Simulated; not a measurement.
# F12Cs2Br2, PBE: a self-consistent calculation at fixed positions

Program: an electronic-structure code (development build), plane waves with its own PAW datasets. The cell is a slab in vacuum. It was generated, and needn't be a real material.

## Input

Lengths are in Å, energies in eV and positions fractional. Keys for the starting density, mixing and convergence are left out.

```yaml
crystal:
  lattice:
    - [4.996592, 0.0, 0.0]
    - [-0.614243, 5.166564, 0.0]
    - [0.0, 0.0, 26.52866339]
  atoms:
    - { symbol: F, position: [0.989651, 0.70308, 0.47383437] }
    - { symbol: F, position: [0.887067, 0.552086, 0.65448429] }
    - { symbol: F, position: [0.58846, 0.976242, 0.49452894] }
    - { symbol: F, position: [0.503992, 0.841262, 0.67959185] }
    - { symbol: F, position: [0.819317, 0.661038, 0.34866159] }
    - { symbol: F, position: [0.660993, 0.570303, 0.54138161] }
    - { symbol: F, position: [0.878477, 0.146995, 0.38824796] }
    - { symbol: F, position: [0.76974, 0.019314, 0.58309846] }
    - { symbol: F, position: [0.257664, 0.873142, 0.37104635] }
    - { symbol: F, position: [0.178422, 0.747976, 0.57154897] }
    - { symbol: F, position: [0.163725, 0.286947, 0.32040815] }
    - { symbol: F, position: [0.083799, 0.194879, 0.51361651] }
    - { symbol: Cs, position: [0.452577, 0.424676, 0.43249185] }
    - { symbol: Cs, position: [0.342107, 0.289544, 0.62500462] }
    - { symbol: Br, position: [0.989953, 0.984929, 0.34409156] }
    - { symbol: Br, position: [0.866968, 0.8604, 0.52735385] }
kpoints:
  mp_grid: { grid: [4, 4, 1], shift: [0.5, 0.5, 0.0] }
magnetization:
  spin_polarized: false
scf:
  occupations: { method: fermi_dirac }
  lower_state_search: "off"
hamiltonian:
  pseudopotentials: { kind: paw }
  xc: pbe
efield:
  axis: 3
  dipole_correction: true
basis:
  ecutwfc: 420
```

## Result

- Free energy: -26590.1797 eV per cell, -1661.8862 eV per atom (its zero depends on the PAW datasets)
- Energy extrapolated to zero smearing: -26589.9301 eV per cell
- Valence electrons: 116
- k-points at the start of the run: 8
- Spin: not polarised

Electrons near each atom are the smooth valence density's integral over a sphere (radii in Å: F 0.96, Cs 1.40, Br 1.40). The spheres may overlap, only waves up to 11 Å⁻¹ are summed, and the values aren't ionic charges.

| Atom | Electrons |
|---|---|
| F 1 | 6.75 |
| F 2 | 6.44 |
| F 3 | 6.71 |
| F 4 | 6.40 |
| F 5 | 6.71 |
| F 6 | 6.71 |
| F 7 | 6.86 |
| F 8 | 6.69 |
| F 9 | 6.79 |
| F 10 | 6.59 |
| F 11 | 6.70 |
| F 12 | 6.66 |
| Cs 13 | 6.70 |
| Cs 14 | 6.69 |
| Br 15 | 8.70 |
| Br 16 | 7.71 |

Long-wave Fourier components of the smooth valence density, as its integral over the cell times exp(-iG·r), in electrons:

| h k l | d, Å | Re | Im |
|---|---|---|---|
| 0 0 1 | 26.529 | -88.9 | -3.74 |
| 0 0 2 | 13.264 | 30.4 | 2.11 |
| 0 0 3 | 8.843 | 13.2 | 5.36 |
| 0 0 4 | 6.632 | -16.4 | -13.9 |
| 0 0 5 | 5.306 | -7.14 | 17.7 |
| 0 1 0 | 5.167 | 8.80 | 11.3 |
| 0 1 1 | 5.071 | -14.4 | -13.0 |
| 0 1 -1 | 5.071 | -0.82 | -5.54 |
| 1 0 0 | 4.962 | 14.4 | 6.22 |
| 1 0 1 | 4.877 | -15.7 | -19.3 |
| 1 0 -1 | 4.877 | -6.08 | 5.61 |
| 0 1 2 | 4.814 | 10.9 | 9.46 |
| 0 1 -2 | 4.814 | -1.16 | 0.43 |
| 1 0 2 | 4.647 | 7.79 | 18.7 |

This state isn't known to be the ground state.
